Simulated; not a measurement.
# Sm3S6K3, PBE: a self-consistent calculation at fixed positions

Program: an electronic-structure code (development build), plane waves with its own PAW datasets. The cell is a slab in vacuum. It was generated, and needn't be a real material.

## Input

Lengths are in Å, energies in eV and positions fractional. Keys for the starting density, mixing and convergence are left out.

```yaml
crystal:
  lattice:
    - [4.036254, 0.0, 0.0]
    - [-0.065459, -8.799238, 0.0]
    - [0.0, 0.0, 20.36788]
  atoms:
    - { symbol: Sm, position: [0.243399, 0.384766, 0.078712] }
    - { symbol: Sm, position: [0.737329, 0.176596, 0.224583] }
    - { symbol: Sm, position: [0.347625, 0.99161, 0.366161] }
    - { symbol: S, position: [0.750714, 0.597867, 0.062406] }
    - { symbol: S, position: [0.312212, 0.412488, 0.206441] }
    - { symbol: S, position: [0.871995, 0.212108, 0.346452] }
    - { symbol: S, position: [0.76198, 0.188823, 0.090718] }
    - { symbol: S, position: [0.255296, 0.951388, 0.235041] }
    - { symbol: S, position: [0.867842, 0.78631, 0.391834] }
    - { symbol: K, position: [0.289001, 0.859998, 0.068988] }
    - { symbol: K, position: [0.817471, 0.69269, 0.20075] }
    - { symbol: K, position: [0.320594, 0.483569, 0.360698] }
kpoints:
  mp_grid: { grid: [5, 2, 1], shift: [0.0, 0.0, 0.0] }
magnetization:
  spin_polarized: false
scf:
  occupations: { method: fermi_dirac }
  lower_state_search: "off"
hamiltonian:
  pseudopotentials: { kind: paw }
  xc: pbe
basis:
  ecutwfc: 420
```

## Result

- Free energy: -34764.8798 eV per cell, -2897.0733 eV per atom (its zero depends on the PAW datasets)
- Energy extrapolated to zero smearing: -34763.6963 eV per cell
- Valence electrons: 111
- k-points at the start of the run: 6
- Spin: not polarised

Electrons near each atom are the smooth valence density's integral over a sphere (radii in Å: Sm 1.40, S 1.32, K 1.40). The spheres may overlap, only waves up to 11 Å⁻¹ are summed, and the values aren't ionic charges.

| Atom | Electrons |
|---|---|
| Sm 1 | 13.76 |
| Sm 2 | 13.73 |
| Sm 3 | 13.68 |
| S 4 | 5.34 |
| S 5 | 5.37 |
| S 6 | 5.41 |
| S 7 | 5.40 |
| S 8 | 5.37 |
| S 9 | 5.26 |
| K 10 | 7.83 |
| K 11 | 7.88 |
| K 12 | 7.83 |

Long-wave Fourier components of the smooth valence density, as its integral over the cell times exp(-iG·r), in electrons:

| h k l | d, Å | Re | Im |
|---|---|---|---|
| 0 0 1 | 20.368 | 15.5 | -79.3 |
| 0 0 2 | 10.184 | -15.4 | -7.71 |
| 0 1 0 | 8.799 | 4.87 | -11.8 |
| 0 1 1 | 8.078 | -25.2 | -12.8 |
| 0 1 -1 | 8.078 | -2.91 | 1.48 |
| 0 0 3 | 6.789 | 12.1 | -23.5 |
| 0 1 2 | 6.658 | -16.1 | 24.1 |
| 0 1 -2 | 6.658 | -3.38 | -6.89 |
| 0 1 3 | 5.375 | 10.1 | 8.22 |
| 0 1 -3 | 5.375 | 0.95 | -5.78 |
| 0 0 4 | 5.092 | -16.9 | -13.2 |
| 0 1 4 | 4.407 | -4.87 | 2.80 |
| 0 1 -4 | 4.407 | 5.75 | -6.41 |
| 0 2 0 | 4.400 | 2.16 | 5.93 |

This state isn't known to be the ground state.
